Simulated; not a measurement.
# Mg2Fe4O8, PBE +U: a self-consistent calculation at fixed positions

Program: an electronic-structure code (development build), plane waves with its own PAW datasets. The cell is strained, with displaced atoms. It was generated, and needn't be a real material.

## Input

Lengths are in Å, energies in eV and positions fractional. Keys for the starting density, mixing and convergence are left out.

```yaml
crystal:
  lattice:
    - [0.013546, 4.079912, 3.923259]
    - [4.213091, -0.002255, 3.93906]
    - [4.237757, 4.120379, -0.026922]
  atoms:
    - { symbol: Mg, position: [0.992437, 0.001841, 0.993904] }
    - { symbol: Mg, position: [0.255539, 0.244934, 0.246297] }
    - { symbol: Fe, position: [0.633713, 0.622395, 0.615136], spin: 4.0 }
    - { symbol: Fe, position: [0.115981, 0.632841, 0.633649], spin: 4.0 }
    - { symbol: Fe, position: [0.626088, 0.620385, 0.121978], spin: 4.0 }
    - { symbol: Fe, position: [0.62025, 0.127659, 0.620966], spin: 4.0 }
    - { symbol: O, position: [0.378285, 0.396061, 0.354747] }
    - { symbol: O, position: [0.386985, 0.876051, 0.873385] }
    - { symbol: O, position: [0.378336, 0.368349, 0.889151] }
    - { symbol: O, position: [0.873388, 0.381892, 0.873524] }
    - { symbol: O, position: [0.882196, 0.376035, 0.372737] }
    - { symbol: O, position: [0.886953, 0.873047, 0.869521] }
    - { symbol: O, position: [0.380925, 0.880012, 0.372264] }
    - { symbol: O, position: [0.883907, 0.856542, 0.384389] }
kpoints:
  mp_grid: { grid: [4, 4, 4], shift: [0.5, 0.5, 0.5] }
magnetization:
  spin_polarized: true
scf:
  occupations: { method: fermi_dirac }
hamiltonian:
  pseudopotentials: { kind: paw }
  xc: pbe
  hubbard:
    projectors: all-electron-ortho-atomic
    sites: [{ species: Fe, l: d, u_eff: 6.3 }]
basis:
  ecutwfc: 420
```

## Result

- Free energy: -26298.5803 eV per cell, -1878.4700 eV per atom (its zero depends on the PAW datasets)
- Energy extrapolated to zero smearing: -26298.5802 eV per cell
- Valence electrons: 132
- k-points at the start of the run: 32
- Spin: collinear
- Total spin moment of the cell: about 20.0 μB

Electrons near each atom are the smooth valence density's integral over a sphere (radii in Å: Mg 1.40, Fe 1.40, O 0.95). The spheres may overlap, only waves up to 11 Å⁻¹ are summed, and the values aren't ionic charges. The spin moments are the program's own, from other spheres that don't overlap.

| Atom | Electrons | Spin moment, μB |
|---|---|---|
| Mg 1 | 11.24 | 0.01 |
| Mg 2 | 11.87 | 0.01 |
| Fe 3 | 15.85 | 3.89 |
| Fe 4 | 15.83 | 3.92 |
| Fe 5 | 15.93 | 3.85 |
| Fe 6 | 15.68 | 3.88 |
| O 7 | 5.82 | 0.29 |
| O 8 | 5.81 | 0.29 |
| O 9 | 5.81 | 0.27 |
| O 10 | 5.83 | 0.28 |
| O 11 | 5.81 | 0.27 |
| O 12 | 5.84 | 0.26 |
| O 13 | 5.82 | 0.27 |
| O 14 | 5.82 | 0.30 |

Long-wave Fourier components of the smooth valence density, as its integral over the cell times exp(-iG·r), in electrons:

| h k l | d, Å | Re | Im |
|---|---|---|---|
| 0 0 1 | 4.751 | -9.95 | 10.2 |
| 0 1 0 | 4.714 | -11.3 | 11.2 |
| 1 1 1 | 4.708 | -10.4 | -9.72 |
| 1 0 0 | 4.688 | -9.98 | 11.7 |
| 0 1 1 | 4.218 | -1.55 | -0.13 |
| 1 0 1 | 4.101 | -1.46 | 0.84 |
| 1 1 0 | 3.944 | -1.01 | 0.27 |
| 1 1 2 | 2.954 | 14.1 | -1.02 |
| 1 -1 0 | 2.927 | 14.0 | -3.58 |
| 1 0 -1 | 2.885 | 14.0 | -3.56 |
| 1 2 1 | 2.877 | 13.9 | 1.16 |
| 0 1 -1 | 2.858 | 13.9 | -2.69 |
| 2 1 1 | 2.828 | 13.9 | 2.66 |
| 0 1 2 | 2.532 | 19.7 | 20.9 |

This state isn't known to be the ground state.
